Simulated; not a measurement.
# Th4Ga8, PBE: a self-consistent calculation at fixed positions

Program: an electronic-structure code (development build), plane waves with its own PAW datasets. The cell is strained, with displaced atoms. It was generated, and needn't be a real material.

## Input

Lengths are in Å, energies in eV and positions fractional. Keys for the starting density, mixing and convergence are left out.

```yaml
crystal:
  lattice:
    - [4.229428, -0.089869, -4.316806]
    - [-4.437936, 7.692518, -0.052801]
    - [2.229904, 3.82206, 4.509643]
  atoms:
    - { symbol: Th, position: [0.999106, 0.000255, 0.011321] }
    - { symbol: Th, position: [0.987298, 0.509914, 0.981858] }
    - { symbol: Th, position: [0.478651, 0.735774, 0.499913] }
    - { symbol: Th, position: [0.506833, 0.248317, 0.503936] }
    - { symbol: Ga, position: [0.402402, 0.876649, 0.919088] }
    - { symbol: Ga, position: [0.421763, 0.377939, 0.915239] }
    - { symbol: Ga, position: [0.932023, 0.121616, 0.42956] }
    - { symbol: Ga, position: [0.894228, 0.615477, 0.397357] }
    - { symbol: Ga, position: [0.071256, 0.366615, 0.582554] }
    - { symbol: Ga, position: [0.08045, 0.874572, 0.597227] }
    - { symbol: Ga, position: [0.577974, 0.61597, 0.100128] }
    - { symbol: Ga, position: [0.574028, 0.11009, 0.072539] }
kpoints:
  mp_grid: { grid: [3, 3, 3], shift: [0.0, 0.0, 0.5] }
magnetization:
  spin_polarized: false
scf:
  occupations: { method: fermi_dirac }
  lower_state_search: "off"
hamiltonian:
  pseudopotentials: { kind: paw }
  xc: pbe
basis:
  ecutwfc: 420
```

## Result

- Free energy: -83205.2012 eV per cell, -6933.7668 eV per atom (its zero depends on the PAW datasets)
- Energy extrapolated to zero smearing: -83205.1212 eV per cell
- Valence electrons: 152
- k-points at the start of the run: 14
- Spin: not polarised

Electrons near each atom are the smooth valence density's integral over a sphere (radii in Å: Th 1.40, Ga 1.40). The spheres may overlap, only waves up to 11 Å⁻¹ are summed, and the values aren't ionic charges.

| Atom | Electrons |
|---|---|
| Th 1 | 8.42 |
| Th 2 | 8.42 |
| Th 3 | 8.40 |
| Th 4 | 8.43 |
| Ga 5 | 12.21 |
| Ga 6 | 12.13 |
| Ga 7 | 12.14 |
| Ga 8 | 12.21 |
| Ga 9 | 12.17 |
| Ga 10 | 12.15 |
| Ga 11 | 12.22 |
| Ga 12 | 12.14 |

Long-wave Fourier components of the smooth valence density, as its integral over the cell times exp(-iG·r), in electrons:

| h k l | d, Å | Re | Im |
|---|---|---|---|
| 0 1 0 | 7.975 | -0.42 | 0.21 |
| 0 0 1 | 5.848 | 0.52 | 0.65 |
| 1 0 0 | 5.561 | 0.03 | -0.21 |
| 0 1 1 | 5.486 | 3.48 | 4.00 |
| 1 -1 0 | 5.357 | 1.07 | -2.89 |
| 1 -1 -1 | 4.885 | -2.55 | -0.01 |
| 1 0 -1 | 4.422 | -58.8 | -2.96 |
| 0 1 -1 | 4.199 | -1.13 | -0.05 |
| 1 1 0 | 4.040 | 2.09 | -4.39 |
| 0 2 0 | 3.987 | 4.32 | -1.71 |
| 1 -2 -1 | 3.949 | -5.39 | 1.65 |
| 0 2 1 | 3.816 | -16.9 | -1.59 |
| 1 -2 0 | 3.813 | -20.5 | 1.73 |
| 1 0 1 | 3.726 | -18.1 | 0.37 |

This state isn't known to be the ground state.
